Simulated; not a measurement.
# Mg8Yb4, r2SCAN: a self-consistent calculation at fixed positions

Program: an electronic-structure code (development build), plane waves with its own PAW datasets. The cell is strained, with displaced atoms. It was generated, and needn't be a real material.

## Input

Lengths are in Å, energies in eV and positions fractional. Keys for the starting density, mixing and convergence are left out.

```yaml
crystal:
  lattice:
    - [6.141547, 0.026305, -0.107145]
    - [-3.047992, 5.226743, 0.112968]
    - [-0.173598, 0.11112, 10.237071]
  atoms:
    - { symbol: Mg, position: [0.785552, 0.618054, 0.280371] }
    - { symbol: Mg, position: [0.207809, 0.793237, 0.767703] }
    - { symbol: Mg, position: [0.353965, 0.128134, 0.207449] }
    - { symbol: Mg, position: [0.260524, 0.402231, 0.790831] }
    - { symbol: Mg, position: [0.832581, 0.14496, 0.295751] }
    - { symbol: Mg, position: [0.591848, 0.826478, 0.752088] }
    - { symbol: Yb, position: [0.302734, 0.625958, 0.059673] }
    - { symbol: Yb, position: [0.647702, 0.309897, 0.545496] }
    - { symbol: Yb, position: [0.400267, 0.633058, 0.465242] }
    - { symbol: Yb, position: [0.768219, 0.37598, 0.940974] }
    - { symbol: Mg, position: [0.036562, 0.994284, 0.010984] }
    - { symbol: Mg, position: [0.971497, 0.930368, 0.502188] }
kpoints:
  mp_grid: { grid: [4, 4, 2], shift: [0.5, 0.0, 0.5] }
magnetization:
  spin_polarized: false
scf:
  occupations: { method: fermi_dirac }
  lower_state_search: standard
hamiltonian:
  pseudopotentials: { kind: paw }
  xc: r2scan
basis:
  ecutwfc: 500
```

## Result

- Free energy: -70631.7578 eV per cell, -5885.9798 eV per atom (its zero depends on the PAW datasets)
- Energy extrapolated to zero smearing: -70631.5085 eV per cell
- Valence electrons: 176
- k-points at the start of the run: 16
- Spin: not polarised

Electrons near each atom are the smooth valence density's integral over a sphere (radii in Å: Mg 1.40, Yb 1.40). The spheres may overlap, only waves up to 11 Å⁻¹ are summed, and the values aren't ionic charges.

| Atom | Electrons |
|---|---|
| Mg 1 | 8.94 |
| Mg 2 | 9.07 |
| Mg 3 | 8.90 |
| Mg 4 | 9.05 |
| Mg 5 | 8.90 |
| Mg 6 | 9.10 |
| Yb 7 | 21.99 |
| Yb 8 | 21.99 |
| Yb 9 | 22.01 |
| Yb 10 | 21.97 |
| Mg 11 | 8.91 |
| Mg 12 | 8.91 |

Long-wave Fourier components of the smooth valence density, as its integral over the cell times exp(-iG·r), in electrons:

| h k l | d, Å | Re | Im |
|---|---|---|---|
| 0 0 1 | 10.230 | -0.08 | 1.43 |
| 1 0 0 | 5.318 | -21.2 | 1.78 |
| 1 -1 0 | 5.275 | -16.0 | 6.93 |
| 0 1 0 | 5.239 | -30.0 | 4.17 |
| 0 0 2 | 5.115 | 36.1 | 5.96 |
| 1 -1 -1 | 4.769 | -15.9 | 10.0 |
| 1 0 -1 | 4.755 | 21.7 | -11.5 |
| 0 1 1 | 4.706 | -4.44 | -5.50 |
| 1 0 1 | 4.683 | 19.4 | -18.3 |
| 0 1 -1 | 4.621 | -6.80 | 3.86 |
| 1 -1 1 | 4.612 | -12.0 | -9.60 |
| 1 -1 -2 | 3.750 | -3.24 | -0.21 |
| 1 0 -2 | 3.721 | 10.0 | -3.61 |
| 0 1 2 | 3.702 | -22.8 | -11.3 |

This state isn't known to be the ground state.
